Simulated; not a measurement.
# Rh8, PBE: a self-consistent calculation at fixed positions

Program: an electronic-structure code (development build), plane waves with its own PAW datasets. The cell is disordered. It was generated, and needn't be a real material.

## Input

Lengths are in Å, energies in eV and positions fractional. Keys for the starting density, mixing and convergence are left out.

```yaml
crystal:
  lattice:
    - [4.491919, 0.468288, -0.725645]
    - [0.790326, 5.222396, 0.509131]
    - [0.350793, -0.305548, 5.30998]
  atoms:
    - { symbol: Rh, position: [0.802629, 0.527502, 0.350145] }
    - { symbol: Rh, position: [0.18778, 0.27053, 0.093913] }
    - { symbol: Rh, position: [0.666664, 0.261554, 0.897032] }
    - { symbol: Rh, position: [0.297694, 0.651605, 0.663647] }
    - { symbol: Rh, position: [0.580805, 0.9961, 0.426339] }
    - { symbol: Rh, position: [0.103124, 0.14021, 0.636407] }
    - { symbol: Rh, position: [0.796823, 0.77443, 0.859213] }
    - { symbol: Rh, position: [0.253038, 0.721101, 0.185805] }
kpoints:
  mp_grid: { grid: [4, 4, 4], shift: [0.0, 0.5, 0.5] }
magnetization:
  spin_polarized: false
scf:
  occupations: { method: gaussian, width: 0.0408 }
  lower_state_search: "off"
hamiltonian:
  pseudopotentials: { kind: paw }
  xc: pbe
basis:
  ecutwfc: 420
```

## Result

- Free energy: -51219.0178 eV per cell, -6402.3772 eV per atom (its zero depends on the PAW datasets)
- Energy extrapolated to zero smearing: -51219.0100 eV per cell
- Valence electrons: 136
- k-points at the start of the run: 32
- Spin: not polarised

Electrons near each atom are the smooth valence density's integral over a sphere (radii in Å: Rh 1.40). The spheres may overlap, only waves up to 11 Å⁻¹ are summed, and the values aren't ionic charges.

| Atom | Electrons |
|---|---|
| Rh 1 | 16.29 |
| Rh 2 | 16.41 |
| Rh 3 | 16.34 |
| Rh 4 | 16.32 |
| Rh 5 | 16.30 |
| Rh 6 | 16.32 |
| Rh 7 | 16.29 |
| Rh 8 | 16.33 |

Long-wave Fourier components of the smooth valence density, as its integral over the cell times exp(-iG·r), in electrons:

| h k l | d, Å | Re | Im |
|---|---|---|---|
| 0 0 1 | 5.289 | 0.01 | 3.72 |
| 0 1 0 | 5.147 | -2.24 | 3.21 |
| 1 0 0 | 4.421 | 1.42 | -3.08 |
| 1 1 0 | 3.835 | -4.48 | -4.09 |
| 0 1 1 | 3.834 | -4.35 | 0.03 |
| 1 0 -1 | 3.600 | 9.19 | -2.08 |
| 0 1 -1 | 3.559 | -9.60 | -15.6 |
| 1 0 1 | 3.216 | -1.43 | 2.72 |
| 1 1 -1 | 3.171 | 9.99 | -0.46 |
| 1 1 1 | 3.043 | -3.37 | 23.4 |
| 1 -1 0 | 3.017 | -6.47 | 5.78 |
| 1 -1 -1 | 2.769 | 13.5 | -18.7 |
| 0 0 2 | 2.645 | -5.26 | 1.59 |
| 0 2 0 | 2.574 | -22.3 | -17.2 |

This state isn't known to be the ground state.
